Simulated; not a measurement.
# Sb2Te2S, PBEsol with spin-orbit coupling: a self-consistent calculation at fixed positions

Program: an electronic-structure code (development build), plane waves with its own PAW datasets. The cell is a known structure type with other elements put in, at an estimated volume. It was generated, and needn't be a real material.

## Input

Lengths are in Å, energies in eV and positions fractional. Keys for the starting density, mixing and convergence are left out.

```yaml
crystal:
  lattice:
    - [2.099226, 3.635962, 0.0]
    - [-2.099226, 3.635962, 0.0]
    - [0.0, -2.423975, 10.003907]
  atoms:
    - { symbol: Sb, position: [0.3942, 0.3942, 0.1826] }
    - { symbol: Sb, position: [0.6058, 0.6058, 0.8174] }
    - { symbol: Te, position: [0.7854, 0.7854, 0.3562] }
    - { symbol: Te, position: [0.2146, 0.2146, 0.6438] }
    - { symbol: S, position: [0.0, 0.0, 0.0] }
kpoints:
  mp_grid: { grid: [5, 5, 2], shift: [0.0, 0.0, 0.0] }
magnetization:
  noncollinear: true
  spin_orbit: true
scf:
  occupations: { method: gaussian, width: 0.0291 }
hamiltonian:
  pseudopotentials: { kind: paw_fr }
  xc: pbesol
basis:
  ecutwfc: 420
```

## Result

- Free energy: -27514.8248 eV per cell, -5502.9650 eV per atom (its zero depends on the PAW datasets)
- Energy extrapolated to zero smearing: -27514.8248 eV per cell
- Valence electrons: 68
- k-points at the start of the run: 18
- Spin: spinor wavefunctions, with every site's spin moment under 0.01 μB

Electrons near each atom are the smooth valence density's integral over a sphere (radii in Å: Sb 1.40, Te 1.40, S 1.32). The spheres may overlap, only waves up to 11 Å⁻¹ are summed, and the values aren't ionic charges.

| Atom | Electrons |
|---|---|
| Sb 1 | 12.87 |
| Sb 2 | 12.87 |
| Te 3 | 14.03 |
| Te 4 | 14.03 |
| S 5 | 5.10 |

Long-wave Fourier components of the smooth valence density, as its integral over the cell times exp(-iG·r), in electrons:

| h k l | d, Å | Re | Im |
|---|---|---|---|
| 0 0 1 | 10.004 | -1.50 | 0.00 |
| 0 0 2 | 5.002 | -17.3 | 0.00 |
| 0 1 0 | 3.610 | -7.70 | 0.00 |
| 1 0 0 | 3.610 | -7.70 | 0.00 |
| 1 1 -1 | 3.610 | -7.70 | 0.00 |
| 1 1 0 | 3.534 | -11.2 | 0.00 |
| 0 1 -1 | 3.534 | -11.2 | 0.00 |
| 1 0 -1 | 3.534 | -11.2 | 0.00 |
| 0 0 3 | 3.335 | 3.47 | 0.00 |
| 1 1 -2 | 3.272 | -0.98 | 0.00 |
| 0 1 1 | 3.272 | -0.98 | 0.00 |
| 1 0 1 | 3.272 | -0.98 | 0.00 |
| 0 1 -2 | 3.110 | 37.9 | 0.00 |
| 1 0 -2 | 3.110 | 37.9 | 0.00 |

This state isn't known to be the ground state.
